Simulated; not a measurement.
# Cl6HfSb4, a composed functional: a self-consistent calculation at fixed positions

Program: an electronic-structure code (development build), plane waves with its own PAW datasets. The cell is a known structure type with other elements put in, then strained and with its atoms displaced. It was generated, and needn't be a real material.

## Input

Lengths are in Å, energies in eV and positions fractional. Keys for the starting density, mixing and convergence are left out.

```yaml
crystal:
  lattice:
    - [6.861931, 0.009636, -0.003897]
    - [0.64404, 6.845621, -0.013835]
    - [1.96831, 2.01158, 7.367537]
  atoms:
    - { symbol: Cl, position: [0.098452, 0.63618, 0.117119] }
    - { symbol: Cl, position: [0.855485, 0.359527, 0.90029] }
    - { symbol: Hf, position: [0.000948, 0.01064, 0.990317] }
    - { symbol: Cl, position: [0.23332, 0.025286, 0.678564] }
    - { symbol: Cl, position: [0.787288, 0.968623, 0.290646] }
    - { symbol: Cl, position: [0.257733, 0.103451, 0.085718] }
    - { symbol: Cl, position: [0.726481, 0.863417, 0.928404] }
    - { symbol: Sb, position: [0.474907, 0.415497, 0.27024] }
    - { symbol: Sb, position: [0.516546, 0.59375, 0.694594] }
    - { symbol: Sb, position: [0.312099, 0.666179, 0.442641] }
    - { symbol: Sb, position: [0.707811, 0.33312, 0.548255] }
kpoints:
  mp_grid: { grid: [3, 3, 3], shift: [0.0, 0.5, 0.0] }
magnetization:
  spin_polarized: false
scf:
  occupations: { method: fermi_dirac }
  lower_state_search: "off"
hamiltonian:
  pseudopotentials: { kind: paw }
  xc: { exchange: slater, correlation: pbe }
basis:
  ecutwfc: 420
```

## Result

- Free energy: -46664.5518 eV per cell, -4242.2320 eV per atom (its zero depends on the PAW datasets)
- Energy extrapolated to zero smearing: -46664.4349 eV per cell
- Valence electrons: 128
- k-points at the start of the run: 14
- Spin: not polarised

Electrons near each atom are the smooth valence density's integral over a sphere (radii in Å: Cl 1.28, Hf 1.40, Sb 1.40). The spheres may overlap, only waves up to 11 Å⁻¹ are summed, and the values aren't ionic charges.

| Atom | Electrons |
|---|---|
| Cl 1 | 6.11 |
| Cl 2 | 6.13 |
| Hf 3 | 24.07 |
| Cl 4 | 6.12 |
| Cl 5 | 6.17 |
| Cl 6 | 6.22 |
| Cl 7 | 6.15 |
| Sb 8 | 13.00 |
| Sb 9 | 13.14 |
| Sb 10 | 13.13 |
| Sb 11 | 13.02 |

Long-wave Fourier components of the smooth valence density, as its integral over the cell times exp(-iG·r), in electrons:

| h k l | d, Å | Re | Im |
|---|---|---|---|
| 0 0 1 | 7.373 | 8.72 | -1.41 |
| 1 0 0 | 6.642 | -1.34 | 0.78 |
| 0 1 0 | 6.607 | 1.11 | 0.17 |
| 0 1 1 | 5.718 | 35.1 | -0.20 |
| 1 0 1 | 5.631 | 30.1 | 1.97 |
| 1 1 1 | 4.855 | 18.4 | 1.65 |
| 1 1 0 | 4.752 | 54.9 | -4.05 |
| 1 -1 0 | 4.619 | 26.7 | 1.49 |
| 1 0 -1 | 4.446 | 46.8 | 0.78 |
| 0 1 -1 | 4.384 | 35.7 | -3.81 |
| 1 -1 -1 | 3.951 | 24.5 | -0.59 |
| 1 -1 1 | 3.879 | 25.8 | -1.02 |
| 0 0 2 | 3.686 | 17.7 | -2.65 |
| 0 1 2 | 3.650 | 16.6 | 1.59 |

This state isn't known to be the ground state.
